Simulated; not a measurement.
# YSi2Rh2, PBE: a self-consistent calculation at fixed positions

Program: an electronic-structure code (development build), plane waves with its own PAW datasets. The cell is strained, with displaced atoms. It was generated, and needn't be a real material.

## Input

Lengths are in Å, energies in eV and positions fractional. Keys for the starting density, mixing and convergence are left out.

```yaml
crystal:
  lattice:
    - [-0.004334, 4.020208, -0.037834]
    - [4.124946, -0.004334, -0.069725]
    - [2.1461, 2.05449, -5.041693]
  atoms:
    - { symbol: "Y", position: [0.993901, 0.987068, 0.001493] }
    - { symbol: Si, position: [0.356834, 0.372629, 0.25098] }
    - { symbol: Si, position: [0.619471, 0.635066, 0.750154] }
    - { symbol: Rh, position: [0.76517, 0.256014, 0.503084] }
    - { symbol: Rh, position: [0.252595, 0.75031, 0.495458] }
kpoints:
  mp_grid: { grid: [5, 5, 4], shift: [0.5, 0.0, 0.5] }
magnetization:
  spin_polarized: false
scf:
  occupations: { method: fermi_dirac }
  lower_state_search: "off"
hamiltonian:
  pseudopotentials: { kind: paw }
  xc: pbe
basis:
  ecutwfc: 420
```

## Result

- Free energy: -17931.5321 eV per cell, -3586.3064 eV per atom (its zero depends on the PAW datasets)
- Energy extrapolated to zero smearing: -17931.4947 eV per cell
- Valence electrons: 53
- k-points at the start of the run: 50
- Spin: not polarised

Electrons near each atom are the smooth valence density's integral over a sphere (radii in Å: Y 1.40, Si 1.40, Rh 1.40). The spheres may overlap, only waves up to 11 Å⁻¹ are summed, and the values aren't ionic charges.

| Atom | Electrons |
|---|---|
| Y 1 | 8.86 |
| Si 2 | 3.95 |
| Si 3 | 3.88 |
| Rh 4 | 16.62 |
| Rh 5 | 16.59 |

Long-wave Fourier components of the smooth valence density, as its integral over the cell times exp(-iG·r), in electrons:

| h k l | d, Å | Re | Im |
|---|---|---|---|
| 0 0 1 | 4.985 | -20.4 | -0.21 |
| 0 1 1 | 3.857 | 5.03 | 0.56 |
| 0 1 0 | 3.765 | 3.68 | 0.61 |
| 1 0 1 | 3.753 | 2.34 | 0.09 |
| 1 0 0 | 3.704 | 5.12 | 0.02 |
| 1 -1 0 | 2.882 | -13.9 | 0.75 |
| 1 1 1 | 2.874 | -13.8 | 2.13 |
| 0 1 2 | 2.632 | 4.14 | 0.26 |
| 1 0 2 | 2.585 | 6.80 | 0.08 |
| 0 1 -1 | 2.545 | 4.96 | 0.37 |
| 1 0 -1 | 2.538 | 4.75 | 0.30 |
| 1 1 2 | 2.531 | 22.2 | -0.80 |
| 1 -1 -1 | 2.506 | 22.0 | -0.89 |
| 0 0 2 | 2.493 | 20.7 | 0.10 |

This state isn't known to be the ground state.
